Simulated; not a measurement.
# AgCe, r2SCAN: a self-consistent calculation at fixed positions

Program: an electronic-structure code (development build), plane waves with its own PAW datasets. The cell matches entry 1509183 of the Crystallography Open Database, at 0.982 times its volume per atom.

## Input

Lengths are in Å, energies in eV and positions fractional. Keys for the starting density, mixing and convergence are left out.

```yaml
crystal:
  lattice:
    - [3.756608, 0.0, 0.0]
    - [0.0, 3.756608, 0.0]
    - [0.0, 0.0, 3.756608]
  atoms:
    - { symbol: Ag, position: [0.0, 0.0, 0.0] }
    - { symbol: Ce, position: [0.5, 0.5, 0.5] }
kpoints:
  mp_grid: { grid: [5, 5, 5], shift: [0.0, 0.0, 0.0] }
magnetization:
  spin_polarized: false
scf:
  occupations: { method: fermi_dirac, width: 0.0241 }
  lower_state_search: standard
hamiltonian:
  pseudopotentials: { kind: paw }
  xc: r2scan
basis:
  ecutwfc: 500
```

## Result

- Free energy: -14193.5851 eV per cell, -7096.7925 eV per atom (its zero depends on the PAW datasets)
- Energy extrapolated to zero smearing: -14193.5785 eV per cell
- Valence electrons: 31
- k-points at the start of the run: 10
- Spin: not polarised

Electrons near each atom are the smooth valence density's integral over a sphere (radii in Å: Ag 1.40, Ce 1.40). The spheres may overlap, only waves up to 11 Å⁻¹ are summed, and the values aren't ionic charges.

| Atom | Electrons |
|---|---|
| Ag 1 | 18.13 |
| Ce 2 | 9.25 |

Long-wave Fourier components of the smooth valence density, as its integral over the cell times exp(-iG·r), in electrons:

| h k l | d, Å | Re | Im |
|---|---|---|---|
| 0 0 1 | 3.757 | 8.36 | 0.00 |
| 0 1 0 | 3.757 | 8.36 | 0.00 |
| 1 0 0 | 3.757 | 8.36 | 0.00 |
| 0 1 1 | 2.656 | 15.0 | 0.00 |
| 0 1 -1 | 2.656 | 15.0 | 0.00 |
| 1 0 1 | 2.656 | 15.0 | 0.00 |
| 1 0 -1 | 2.656 | 15.0 | 0.00 |
| 1 1 0 | 2.656 | 15.0 | 0.00 |
| 1 -1 0 | 2.656 | 15.0 | 0.00 |
| 1 1 1 | 2.169 | 6.95 | 0.00 |
| 1 1 -1 | 2.169 | 6.95 | 0.00 |
| 1 -1 1 | 2.169 | 6.95 | 0.00 |
| 1 -1 -1 | 2.169 | 6.95 | 0.00 |
| 0 0 2 | 1.878 | 8.66 | 0.00 |

This state isn't known to be the ground state.
